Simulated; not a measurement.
# La2O3, PBE: a self-consistent calculation at fixed positions

Program: an electronic-structure code (development build), plane waves with its own PAW datasets. The cell is strained, with displaced atoms. It was generated, and needn't be a real material.

## Input

Lengths are in Å, energies in eV and positions fractional. Keys for the starting density, mixing and convergence are left out.

```yaml
crystal:
  lattice:
    - [3.79197, 0.015595, -0.029298]
    - [-1.882479, 3.314878, 0.006486]
    - [-0.045625, -0.014678, 5.908467]
  atoms:
    - { symbol: La, position: [0.326337, 0.66474, 0.252597] }
    - { symbol: La, position: [0.6516, 0.324973, 0.743454] }
    - { symbol: O, position: [0.249272, 0.249193, 0.000848] }
    - { symbol: O, position: [0.736248, 0.993747, 0.009062] }
    - { symbol: O, position: [0.009708, 0.761229, 0.996999] }
kpoints:
  mp_grid: { grid: [5, 5, 3], shift: [0.5, 0.0, 0.0] }
magnetization:
  spin_polarized: false
scf:
  occupations: { method: fermi_dirac }
  lower_state_search: "off"
hamiltonian:
  pseudopotentials: { kind: paw }
  xc: pbe
basis:
  ecutwfc: 420
```

## Result

- Free energy: -14195.2440 eV per cell, -2839.0488 eV per atom (its zero depends on the PAW datasets)
- Energy extrapolated to zero smearing: -14195.1692 eV per cell
- Valence electrons: 40
- k-points at the start of the run: 38
- Spin: not polarised

Electrons near each atom are the smooth valence density's integral over a sphere (radii in Å: La 1.40, O 0.95). The spheres may overlap, only waves up to 11 Å⁻¹ are summed, and the values aren't ionic charges.

| Atom | Electrons |
|---|---|
| La 1 | 8.91 |
| La 2 | 8.76 |
| O 3 | 5.87 |
| O 4 | 5.86 |
| O 5 | 5.86 |

Long-wave Fourier components of the smooth valence density, as its integral over the cell times exp(-iG·r), in electrons:

| h k l | d, Å | Re | Im |
|---|---|---|---|
| 0 0 1 | 5.908 | 16.2 | -0.26 |
| 0 1 0 | 3.323 | 0.31 | 0.04 |
| 1 0 0 | 3.305 | -0.79 | -0.66 |
| 1 -1 0 | 3.282 | -0.30 | -0.13 |
| 0 0 2 | 2.954 | 5.29 | -0.59 |
| 1 0 -1 | 2.904 | 10.3 | 0.00 |
| 0 1 -1 | 2.902 | -2.16 | 0.24 |
| 0 1 1 | 2.890 | 11.2 | 0.21 |
| 1 -1 -1 | 2.882 | -2.97 | -0.17 |
| 1 0 1 | 2.865 | -2.41 | -0.67 |
| 1 -1 1 | 2.856 | 10.9 | 0.33 |
| 1 0 -2 | 2.220 | 4.50 | -0.32 |
| 0 1 -2 | 2.213 | 5.94 | 0.53 |
| 1 -1 -2 | 2.208 | 4.93 | 0.04 |

This state isn't known to be the ground state.
